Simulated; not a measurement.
# Ag2InLi, a composed functional: a self-consistent calculation at fixed positions

Program: an electronic-structure code (development build), plane waves with its own PAW datasets. The cell matches entry 1509646 of the Crystallography Open Database, at 1.014 times its volume per atom.

## Input

Lengths are in Å, energies in eV and positions fractional. Keys for the starting density, mixing and convergence are left out.

```yaml
crystal:
  lattice:
    - [0.0, 3.300311, 3.300311]
    - [3.300311, 0.0, 3.300311]
    - [3.300311, 3.300311, 0.0]
  atoms:
    - { symbol: Ag, position: [0.25, 0.25, 0.25] }
    - { symbol: Ag, position: [0.75, 0.75, 0.75] }
    - { symbol: In, position: [0.0, 0.0, 0.0] }
    - { symbol: Li, position: [0.5, 0.5, 0.5] }
kpoints:
  mp_grid: { grid: [5, 5, 5], shift: [0.0, 0.0, 0.0] }
magnetization:
  spin_polarized: false
scf:
  occupations: { method: gaussian, width: 0.0103 }
  lower_state_search: "off"
hamiltonian:
  pseudopotentials: { kind: paw }
  xc: { exchange: r2scan, correlation: pbesol }
basis:
  ecutwfc: 500
```

## Result

- Free energy: -21052.1019 eV per cell, -5263.0255 eV per atom (its zero depends on the PAW datasets)
- Energy extrapolated to zero smearing: -21052.1013 eV per cell
- Valence electrons: 54
- k-points at the start of the run: 10
- Spin: not polarised

Electrons near each atom are the smooth valence density's integral over a sphere (radii in Å: Ag 1.40, In 1.40, Li 1.40). The spheres may overlap, only waves up to 11 Å⁻¹ are summed, and the values aren't ionic charges.

| Atom | Electrons |
|---|---|
| Ag 1 | 18.10 |
| Ag 2 | 18.10 |
| In 3 | 11.53 |
| Li 4 | 2.69 |

Long-wave Fourier components of the smooth valence density, as its integral over the cell times exp(-iG·r), in electrons:

| h k l | d, Å | Re | Im |
|---|---|---|---|
| 1 1 1 | 3.811 | 6.95 | 0.00 |
| 0 0 1 | 3.811 | 6.95 | 0.00 |
| 0 1 0 | 3.811 | 6.95 | 0.00 |
| 1 0 0 | 3.811 | 6.95 | 0.00 |
| 0 1 1 | 3.300 | -16.9 | 0.00 |
| 1 0 1 | 3.300 | -16.9 | 0.00 |
| 1 1 0 | 3.300 | -16.9 | 0.00 |
| 0 1 -1 | 2.334 | 27.6 | 0.00 |
| 1 0 -1 | 2.334 | 27.6 | 0.00 |
| 1 1 2 | 2.334 | 27.6 | 0.00 |
| 1 2 1 | 2.334 | 27.6 | 0.00 |
| 1 -1 0 | 2.334 | 27.6 | 0.00 |
| 2 1 1 | 2.334 | 27.6 | 0.00 |
| 0 1 2 | 1.990 | 3.23 | 0.00 |

This state isn't known to be the ground state.
